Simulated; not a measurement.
# Te4La2Se2, PBE: a self-consistent calculation at fixed positions

Program: an electronic-structure code (development build), plane waves with its own PAW datasets. The cell is a crystal's, with a point defect. It was generated, and needn't be a real material.

## Input

Lengths are in Å, energies in eV and positions fractional. Keys for the starting density, mixing and convergence are left out.

```yaml
crystal:
  lattice:
    - [4.209155, 0.012493, -0.012589]
    - [2.067639, -12.501117, 0.030093]
    - [0.012624, 0.012341, -4.231218]
  atoms:
    - { symbol: Te, position: [0.919397, 0.145702, 0.780252] }
    - { symbol: La, position: [0.087531, 0.8515, 0.248955] }
    - { symbol: Te, position: [0.535522, 0.858362, 0.730506] }
    - { symbol: Te, position: [0.3813, 0.162071, 0.275257] }
    - { symbol: Se, position: [0.274307, 0.407497, 0.765786] }
    - { symbol: Se, position: [0.726949, 0.595886, 0.232408] }
    - { symbol: La, position: [0.165122, 0.646634, 0.765528] }
    - { symbol: Te, position: [0.839547, 0.353566, 0.243568] }
kpoints:
  mp_grid: { grid: [4, 2, 4], shift: [0.5, 0.0, 0.5] }
magnetization:
  spin_polarized: false
scf:
  occupations: { method: cold, width: 0.0244 }
  lower_state_search: "off"
hamiltonian:
  pseudopotentials: { kind: paw }
  xc: pbe
basis:
  ecutwfc: 420
```

## Result

- Free energy: -51361.9998 eV per cell, -6420.2500 eV per atom (its zero depends on the PAW datasets)
- Energy extrapolated to zero smearing: -51361.9996 eV per cell
- Valence electrons: 118
- k-points at the start of the run: 16
- Spin: not polarised

Electrons near each atom are the smooth valence density's integral over a sphere (radii in Å: Te 1.40, La 1.40, Se 1.40). The spheres may overlap, only waves up to 11 Å⁻¹ are summed, and the values aren't ionic charges.

| Atom | Electrons |
|---|---|
| Te 1 | 14.07 |
| La 2 | 8.41 |
| Te 3 | 14.40 |
| Te 4 | 14.07 |
| Se 5 | 14.90 |
| Se 6 | 15.07 |
| La 7 | 8.31 |
| Te 8 | 13.90 |

Long-wave Fourier components of the smooth valence density, as the integral over the cell of the density times exp(-iG·r), in electrons:

| h k l | d, Å | Re | Im |
|---|---|---|---|
| 0 1 0 | 12.507 | -8.14 | -8.95 |
| 0 2 0 | 6.253 | -10.1 | 0.90 |
| 0 0 1 | 4.231 | 2.76 | 0.06 |
| 0 3 0 | 4.169 | -17.2 | -0.35 |
| 1 0 0 | 4.155 | 0.89 | 1.74 |
| 1 1 0 | 4.147 | -8.76 | -11.6 |
| 0 1 -1 | 4.015 | 1.28 | -8.95 |
| 0 1 1 | 4.001 | -7.96 | 6.87 |
| 1 -1 0 | 3.766 | -0.57 | 4.37 |
| 1 2 0 | 3.749 | 6.25 | -4.77 |
| 0 2 -1 | 3.514 | 13.0 | -5.22 |
| 0 2 1 | 3.495 | -10.6 | 1.34 |
| 1 -2 0 | 3.230 | -9.20 | 5.37 |
| 1 3 0 | 3.212 | -5.81 | 0.58 |

This state isn't known to be the ground state.
